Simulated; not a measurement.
# Er2S4Rb2, a composed functional: a self-consistent calculation at fixed positions

Program: an electronic-structure code (development build), plane waves with its own PAW datasets. The cell is strained, with displaced atoms. It was generated, and needn't be a real material.

## Input

Lengths are in Å, energies in eV and positions fractional. Keys for the starting density, mixing and convergence are left out.

```yaml
crystal:
  lattice:
    - [6.081825, 3.460499, 0.018139]
    - [-2.041688, 3.485464, 0.012599]
    - [2.032504, 1.183988, 7.648033]
  atoms:
    - { symbol: Er, position: [0.002469, 0.455016, 0.485709] }
    - { symbol: Er, position: [0.480504, 0.976226, 0.521964] }
    - { symbol: S, position: [0.214968, 0.478976, 0.743338] }
    - { symbol: S, position: [0.777037, 0.016064, 0.718506] }
    - { symbol: S, position: [0.237434, 0.020694, 0.313707] }
    - { symbol: S, position: [0.73026, 0.580954, 0.279786] }
    - { symbol: Rb, position: [0.000327, 0.022456, 0.986113] }
    - { symbol: Rb, position: [0.48111, 0.556723, 0.990128] }
kpoints:
  mp_grid: { grid: [3, 5, 3], shift: [0.0, 0.5, 0.5] }
magnetization:
  spin_polarized: false
scf:
  occupations: { method: fermi_dirac }
  lower_state_search: "off"
hamiltonian:
  pseudopotentials: { kind: paw }
  xc:
    exchange: { pbe: { weight: 1.0, kappa: 0.524, mu: 0.1409 } }
    correlation: lyp
basis:
  ecutwfc: 420
```

## Result

- Free energy: -33925.0944 eV per cell, -4240.6368 eV per atom (its zero depends on the PAW datasets)
- Energy extrapolated to zero smearing: -33924.4918 eV per cell
- Valence electrons: 86
- k-points at the start of the run: 23
- Spin: not polarised

Electrons near each atom are the smooth valence density's integral over a sphere (radii in Å: Er 1.40, S 1.32, Rb 1.40). The spheres may overlap, only waves up to 11 Å⁻¹ are summed, and the values aren't ionic charges.

| Atom | Electrons |
|---|---|
| Er 1 | 19.93 |
| Er 2 | 19.85 |
| S 3 | 5.32 |
| S 4 | 5.29 |
| S 5 | 5.37 |
| S 6 | 5.25 |
| Rb 7 | 7.55 |
| Rb 8 | 7.49 |

Long-wave Fourier components of the smooth valence density, as its integral over the cell times exp(-iG·r), in electrons:

| h k l | d, Å | Re | Im |
|---|---|---|---|
| 0 0 1 | 7.642 | -29.1 | 2.54 |
| 1 0 0 | 6.682 | 2.03 | -3.55 |
| 1 0 1 | 5.986 | 0.26 | 0.07 |
| 1 0 -1 | 4.422 | -1.02 | 3.86 |
| 0 1 0 | 4.039 | 1.27 | -0.54 |
| 1 0 2 | 3.844 | 1.40 | 3.97 |
| 0 0 2 | 3.821 | 29.5 | 2.34 |
| 0 1 1 | 3.580 | -0.16 | 6.51 |
| 0 1 -1 | 3.562 | -2.72 | -0.31 |
| 1 -1 0 | 3.478 | -18.8 | 8.75 |
| 2 0 1 | 3.461 | -20.0 | -0.47 |
| 1 1 0 | 3.436 | -22.3 | -10.3 |
| 1 -1 1 | 3.360 | 26.8 | -3.88 |
| 2 0 0 | 3.341 | 27.7 | 2.78 |

This state isn't known to be the ground state.
